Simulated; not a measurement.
# O6V2B2, LDA +U: a self-consistent calculation at fixed positions

Program: an electronic-structure code (development build), plane waves with its own PAW datasets. The cell is strained, with displaced atoms. It was generated, and needn't be a real material.

## Input

Lengths are in Å, energies in eV and positions fractional. Keys for the starting density, mixing and convergence are left out.

```yaml
crystal:
  lattice:
    - [2.391394, 4.207033, 0.137573]
    - [-2.273031, 4.138696, 0.110045]
    - [-2.283671, 1.506426, 5.071044]
  atoms:
    - { symbol: O, position: [0.972867, 0.469895, 0.748821] }
    - { symbol: O, position: [0.547619, 0.194807, 0.748933] }
    - { symbol: O, position: [0.239396, 0.805646, 0.747057] }
    - { symbol: O, position: [0.067737, 0.482372, 0.253379] }
    - { symbol: O, position: [0.430768, 0.824676, 0.249673] }
    - { symbol: O, position: [0.740962, 0.21356, 0.244383] }
    - { symbol: V, position: [0.009727, 0.996739, 0.990882] }
    - { symbol: V, position: [0.498304, 0.002797, 0.497265] }
    - { symbol: B, position: [0.258685, 0.496971, 0.76136] }
    - { symbol: B, position: [0.761833, 0.485953, 0.256394] }
kpoints:
  mp_grid: { grid: [5, 5, 4], shift: [0.0, 0.5, 0.0] }
magnetization:
  spin_polarized: true
  magnetic_field: -163.65
scf:
  occupations: { method: methfessel_paxton, width: 0.0905 }
hamiltonian:
  pseudopotentials: { kind: paw }
  xc: lda
  hubbard:
    projectors: all-electron-ortho-atomic
    sites: [{ species: V, l: d, u_eff: 5.91 }]
basis:
  ecutwfc: 420
```

## Result

- Free energy: -9352.5048 eV per cell, -935.2505 eV per atom (its zero depends on the PAW datasets)
- Energy extrapolated to zero smearing: -9352.5048 eV per cell
- Valence electrons: 68
- k-points at the start of the run: 51
- Spin: collinear
- Total spin moment of the cell: about -4.0 μB

Electrons near each atom are the smooth valence density's integral over a sphere (radii in Å: O 0.95, V 1.40, B 1.15). The spheres may overlap, only waves up to 11 Å⁻¹ are summed, and the values aren't ionic charges. The spin moments are the program's own, from other spheres that don't overlap.

| Atom | Electrons | Spin moment, μB |
|---|---|---|
| O 1 | 5.82 | 0.03 |
| O 2 | 5.82 | 0.03 |
| O 3 | 5.90 | 0.02 |
| O 4 | 5.81 | 0.03 |
| O 5 | 5.73 | 0.03 |
| O 6 | 5.87 | 0.02 |
| V 7 | 12.29 | -1.57 |
| V 8 | 12.22 | -1.61 |
| B 9 | 4.85 | -0.01 |
| B 10 | 4.38 | -0.01 |

Long-wave Fourier components of the smooth valence density, as the integral over the cell of the density times exp(-iG·r), in electrons:

| h k l | d, Å | Re | Im |
|---|---|---|---|
| 0 0 1 | 5.037 | -0.05 | 0.43 |
| 1 0 0 | 4.013 | 0.22 | -2.62 |
| 1 1 0 | 3.957 | -0.18 | -0.53 |
| 0 1 1 | 3.905 | -0.01 | 0.59 |
| 1 1 1 | 3.743 | 11.8 | 0.45 |
| 1 0 -1 | 3.560 | 11.6 | -1.55 |
| 0 1 0 | 3.521 | 12.1 | -2.01 |
| 1 0 1 | 2.839 | 20.6 | 0.86 |
| 0 1 2 | 2.780 | 19.8 | 2.45 |
| 1 1 -1 | 2.720 | 20.5 | -0.87 |
| 0 0 2 | 2.518 | -10.9 | 0.91 |
| 1 1 2 | 2.518 | 0.07 | -0.03 |
| 2 1 0 | 2.416 | 4.50 | -0.46 |
| 0 1 -1 | 2.393 | 0.18 | -0.21 |

This state isn't known to be the ground state.
